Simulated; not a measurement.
# YbBr6LiK2, a composed functional: a self-consistent calculation at fixed positions

Program: an electronic-structure code (development build), plane waves with its own PAW datasets. The cell is a known structure type with other elements put in, at an estimated volume. It was generated, and needn't be a real material.

## Input

Lengths are in Å, energies in eV and positions fractional. Keys for the starting density, mixing and convergence are left out.

```yaml
crystal:
  lattice:
    - [0.0, 7.622079, 0.0]
    - [7.622079, 0.0, 0.0]
    - [3.81104, 3.81104, -5.46089]
  atoms:
    - { symbol: Yb, position: [0.0, 0.0, 0.0] }
    - { symbol: Br, position: [0.2501, 0.2501, 0.4998] }
    - { symbol: Br, position: [0.7499, 0.7499, 0.5002] }
    - { symbol: Li, position: [0.5, 0.5, 0.0] }
    - { symbol: Br, position: [0.2507, 0.2507, 0.0] }
    - { symbol: Br, position: [0.2507, 0.7493, 0.0] }
    - { symbol: Br, position: [0.7493, 0.7493, 0.0] }
    - { symbol: Br, position: [0.7493, 0.2507, 0.0] }
    - { symbol: K, position: [0.75, 0.25, 0.5] }
    - { symbol: K, position: [0.25, 0.75, 0.5] }
kpoints:
  mp_grid: { grid: [3, 3, 4], shift: [0.5, 0.5, 0.5] }
magnetization:
  spin_polarized: false
scf:
  occupations: { method: gaussian, width: 0.0828 }
  lower_state_search: "off"
hamiltonian:
  pseudopotentials: { kind: paw }
  xc: { exchange: { rpw86: 0.89, pbe: 0.11 }, correlation: pbesol }
basis:
  ecutwfc: 420
```

## Result

- Free energy: -34130.8138 eV per cell, -3413.0814 eV per atom (its zero depends on the PAW datasets)
- Energy extrapolated to zero smearing: -34130.7828 eV per cell
- Valence electrons: 87
- k-points at the start of the run: 12
- Spin: not polarised

Electrons near each atom are the smooth valence density's integral over a sphere (radii in Å: Yb 1.40, Br 1.40, Li 1.40, K 1.40). The spheres may overlap, only waves up to 11 Å⁻¹ are summed, and the values aren't ionic charges.

| Atom | Electrons |
|---|---|
| Yb 1 | 22.06 |
| Br 2 | 6.10 |
| Br 3 | 6.10 |
| Li 4 | 2.58 |
| Br 5 | 6.11 |
| Br 6 | 6.11 |
| Br 7 | 6.11 |
| Br 8 | 6.11 |
| K 9 | 7.76 |
| K 10 | 7.76 |

Long-wave Fourier components of the smooth valence density, as its integral over the cell times exp(-iG·r), in electrons:

| h k l | d, Å | Re | Im |
|---|---|---|---|
| 0 1 0 | 6.250 | 18.8 | 0.00 |
| 0 1 1 | 6.250 | 18.8 | 0.00 |
| 1 0 0 | 6.250 | 18.8 | 0.00 |
| 1 0 1 | 6.250 | 18.8 | 0.00 |
| 0 0 1 | 5.461 | 19.7 | 0.00 |
| 1 -1 0 | 5.390 | 19.6 | 0.00 |
| 1 1 1 | 5.390 | 19.6 | 0.00 |
| 1 1 0 | 3.836 | 24.2 | 0.00 |
| 1 1 2 | 3.836 | 24.2 | 0.00 |
| 1 -1 1 | 3.836 | 24.2 | 0.00 |
| 1 -1 -1 | 3.836 | 24.2 | 0.00 |
| 0 2 1 | 3.811 | 24.1 | 0.00 |
| 2 0 1 | 3.811 | 24.1 | 0.00 |
| 0 1 2 | 3.285 | 15.3 | 0.00 |

This state isn't known to be the ground state.
